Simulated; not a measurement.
# Ho2Ir2, r2SCAN: a self-consistent calculation at fixed positions

Program: an electronic-structure code (development build), plane waves with its own PAW datasets. The cell is a known structure type with other elements put in, at an estimated volume. It was generated, and needn't be a real material.

## Input

Lengths are in Å, energies in eV and positions fractional. Keys for the starting density, mixing and convergence are left out.

```yaml
crystal:
  lattice:
    - [4.609099, 0.0, 0.0]
    - [0.0, 4.609099, 0.0]
    - [0.0, 0.0, 3.867279]
  atoms:
    - { symbol: Ho, position: [0.0, 0.5, 0.5] }
    - { symbol: Ho, position: [0.5, 0.0, 0.5] }
    - { symbol: Ir, position: [0.0, 0.0, 0.0] }
    - { symbol: Ir, position: [0.5, 0.5, 0.0] }
kpoints:
  mp_grid: { grid: [4, 4, 5], shift: [0.5, 0.5, 0.5] }
magnetization:
  spin_polarized: false
scf:
  occupations: { method: fermi_dirac, width: 0.0134 }
hamiltonian:
  pseudopotentials: { kind: paw }
  xc: r2scan
basis:
  ecutwfc: 500
```

## Result

- Free energy: -46555.3587 eV per cell, -11638.8397 eV per atom (its zero depends on the PAW datasets)
- Energy extrapolated to zero smearing: -46555.3442 eV per cell
- Valence electrons: 76
- k-points at the start of the run: 40 (the crystal's symmetry wasn't imposed)
- Spin: not polarised

Electrons near each atom are the smooth valence density's integral over a sphere (radii in Å: Ho 1.40, Ir 1.40). The spheres may overlap, only waves up to 11 Å⁻¹ are summed, and the values aren't ionic charges.

| Atom | Electrons |
|---|---|
| Ho 1 | 19.01 |
| Ho 2 | 19.01 |
| Ir 3 | 15.90 |
| Ir 4 | 15.89 |

Long-wave Fourier components of the smooth valence density, as the integral over the cell of the density times exp(-iG·r), in electrons:

| h k l | d, Å | Re | Im |
|---|---|---|---|
| 0 0 1 | 3.867 | -6.77 | 0.00 |
| 1 1 0 | 3.259 | -6.94 | 0.00 |
| 1 -1 0 | 3.259 | -6.93 | 0.00 |
| 1 1 1 | 2.492 | 39.5 | 0.00 |
| 1 1 -1 | 2.492 | 39.5 | 0.00 |
| 1 -1 1 | 2.492 | 39.5 | 0.00 |
| 1 -1 -1 | 2.492 | 39.5 | 0.00 |
| 0 2 0 | 2.304 | 36.3 | 0.00 |
| 2 0 0 | 2.304 | 36.3 | 0.00 |
| 1 -2 0 | 2.061 | 0.02 | 0.00 |
| 2 -1 0 | 2.061 | 0.02 | 0.00 |
| 0 2 1 | 1.980 | -7.45 | 0.00 |
| 0 2 -1 | 1.980 | -7.45 | 0.00 |
| 2 0 1 | 1.980 | -7.45 | 0.00 |

This state isn't known to be the ground state. Spin polarisation was switched off, and a magnetic state may lie much lower.
